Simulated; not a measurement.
# Co4Zn4, a composed functional: a self-consistent calculation at fixed positions

Program: an electronic-structure code (development build), plane waves with its own PAW datasets. The cell is a slab in vacuum. It was generated, and needn't be a real material.

## Input

Lengths are in Å, energies in eV and positions fractional. Keys for the starting density, mixing and convergence are left out.

```yaml
crystal:
  lattice:
    - [2.858518, 0.0, 0.0]
    - [-0.00707, -2.881587, 0.0]
    - [0.0, 0.0, 27.10126856]
  atoms:
    - { symbol: Co, position: [0.970745, 0.987366, 0.36681442] }
    - { symbol: Co, position: [0.946912, 0.003774, 0.47340394] }
    - { symbol: Co, position: [0.988072, 0.007249, 0.58157021] }
    - { symbol: Co, position: [0.041362, 0.964318, 0.68636155] }
    - { symbol: Zn, position: [0.486972, 0.44314, 0.31363846] }
    - { symbol: Zn, position: [0.482362, 0.485843, 0.41766185] }
    - { symbol: Zn, position: [0.494268, 0.483277, 0.52403183] }
    - { symbol: Zn, position: [0.530105, 0.510996, 0.63532213] }
kpoints:
  mp_grid: { grid: [6, 6, 1], shift: [0.0, 0.0, 0.0] }
magnetization:
  spin_polarized: false
scf:
  occupations: { method: fermi_dirac }
  lower_state_search: "off"
hamiltonian:
  pseudopotentials: { kind: paw }
  xc:
    exchange: { pbe: { weight: 1.0, kappa: 0.753, mu: 0.1886 } }
    correlation: pbesol
efield:
  axis: 3
  dipole_correction: true
  amplitude: 0.013
basis:
  ecutwfc: 420
```

## Result

- Free energy: -33713.4352 eV per cell, -4214.1794 eV per atom (its zero depends on the PAW datasets)
- Energy extrapolated to zero smearing: -33713.2128 eV per cell
- Valence electrons: 116
- k-points at the start of the run: 20
- Spin: not polarised

Electrons near each atom are the smooth valence density's integral over a sphere (radii in Å: Co 1.39, Zn 1.40). The spheres may overlap, only waves up to 11 Å⁻¹ are summed, and the values aren't ionic charges.

| Atom | Electrons |
|---|---|
| Co 1 | 16.76 |
| Co 2 | 16.75 |
| Co 3 | 16.65 |
| Co 4 | 16.32 |
| Zn 5 | 11.25 |
| Zn 6 | 11.68 |
| Zn 7 | 11.66 |
| Zn 8 | 11.70 |

Long-wave Fourier components of the smooth valence density, as its integral over the cell times exp(-iG·r), in electrons:

| h k l | d, Å | Re | Im |
|---|---|---|---|
| 0 0 1 | 27.101 | -84.1 | 2.38 |
| 0 0 2 | 13.551 | 18.6 | -0.77 |
| 0 0 3 | 9.034 | 23.2 | -3.02 |
| 0 0 4 | 6.775 | -18.1 | 3.60 |
| 0 0 5 | 5.420 | -7.26 | 0.50 |
| 0 0 6 | 4.517 | 16.1 | -3.97 |
| 0 0 7 | 3.872 | -3.08 | 0.66 |
| 0 0 8 | 3.388 | -8.57 | 8.56 |
| 0 0 9 | 3.011 | 2.90 | -15.9 |
| 0 1 0 | 2.882 | 16.6 | -1.06 |
| 0 1 1 | 2.865 | -17.0 | 10.8 |
| 0 1 -1 | 2.865 | -7.28 | -8.21 |
| 1 0 0 | 2.858 | 15.2 | 3.78 |
| 1 0 1 | 2.843 | -8.52 | 5.38 |

This state isn't known to be the ground state.
